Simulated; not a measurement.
# K2Re2N8, PBE: a self-consistent calculation at fixed positions

Program: an electronic-structure code (development build), plane waves with its own PAW datasets. The cell is a known structure type with other elements put in, at an estimated volume. It was generated, and needn't be a real material.

## Input

Lengths are in Å, energies in eV and positions fractional. Keys for the starting density, mixing and convergence are left out.

```yaml
crystal:
  lattice:
    - [0.0, 5.672303, 0.0]
    - [5.672303, 0.0, 0.0]
    - [2.836152, 2.836152, -6.302269]
  atoms:
    - { symbol: K, position: [0.125, 0.375, 0.25] }
    - { symbol: K, position: [0.875, 0.625, 0.75] }
    - { symbol: Re, position: [0.375, 0.125, 0.75], spin: 2.0 }
    - { symbol: Re, position: [0.625, 0.875, 0.25], spin: 2.0 }
    - { symbol: "N", position: [0.4188, 0.2673, 0.9078] }
    - { symbol: "N", position: [0.7673, 0.6734, 0.4078] }
    - { symbol: "N", position: [0.1734, 0.8249, 0.9078] }
    - { symbol: "N", position: [0.3249, 0.9188, 0.4078] }
    - { symbol: "N", position: [0.5812, 0.7327, 0.0922] }
    - { symbol: "N", position: [0.2327, 0.3266, 0.5922] }
    - { symbol: "N", position: [0.8266, 0.1751, 0.0922] }
    - { symbol: "N", position: [0.6751, 0.0812, 0.5922] }
kpoints:
  mp_grid: { grid: [4, 4, 3], shift: [0.0, 0.0, 0.5] }
magnetization:
  spin_polarized: true
scf:
  occupations: { method: cold, width: 0.0707 }
hamiltonian:
  pseudopotentials: { kind: paw }
  xc: pbe
basis:
  ecutwfc: 420
```

## Result

- Free energy: -27870.4780 eV per cell, -2322.5398 eV per atom (its zero depends on the PAW datasets)
- Energy extrapolated to zero smearing: -27870.4781 eV per cell
- Valence electrons: 88
- k-points at the start of the run: 26
- Spin: collinear
- Total spin moment of the cell: about -8.0 μB

Electrons near each atom are the smooth valence density's integral over a sphere (radii in Å: K 1.40, Re 1.40, N 1.02). The spheres may overlap, only waves up to 11 Å⁻¹ are summed, and the values aren't ionic charges. The spin moments are the program's own, from other spheres that don't overlap.

| Atom | Electrons | Spin moment, μB |
|---|---|---|
| K 1 | 7.88 | -0.02 |
| K 2 | 7.88 | -0.02 |
| Re 3 | 15.70 | 0.12 |
| Re 4 | 15.70 | 0.12 |
| N 5 | 4.81 | -0.72 |
| N 6 | 4.81 | -0.73 |
| N 7 | 4.81 | -0.72 |
| N 8 | 4.81 | -0.72 |
| N 9 | 4.81 | -0.72 |
| N 10 | 4.81 | -0.73 |
| N 11 | 4.81 | -0.72 |
| N 12 | 4.81 | -0.72 |

Long-wave Fourier components of the smooth valence density, as its integral over the cell times exp(-iG·r), in electrons:

| h k l | d, Å | Re | Im |
|---|---|---|---|
| 0 1 0 | 5.173 | 13.2 | 0.00 |
| 0 1 1 | 5.173 | 13.2 | 0.00 |
| 1 0 0 | 5.173 | -13.2 | 0.00 |
| 1 0 1 | 5.173 | 13.2 | 0.00 |
| 1 -1 -1 | 3.384 | -31.4 | 0.00 |
| 1 1 0 | 3.384 | -31.4 | 0.00 |
| 1 1 2 | 3.384 | 31.4 | 0.00 |
| 1 -1 1 | 3.384 | 31.4 | 0.00 |
| 0 1 2 | 3.376 | -11.3 | 0.00 |
| 0 1 -1 | 3.376 | -11.3 | 0.00 |
| 1 0 2 | 3.376 | 11.3 | 0.00 |
| 1 0 -1 | 3.376 | -11.3 | 0.00 |
| 0 0 2 | 3.151 | -16.2 | 0.00 |
| 0 2 1 | 2.836 | 13.4 | 0.00 |

This state isn't known to be the ground state.
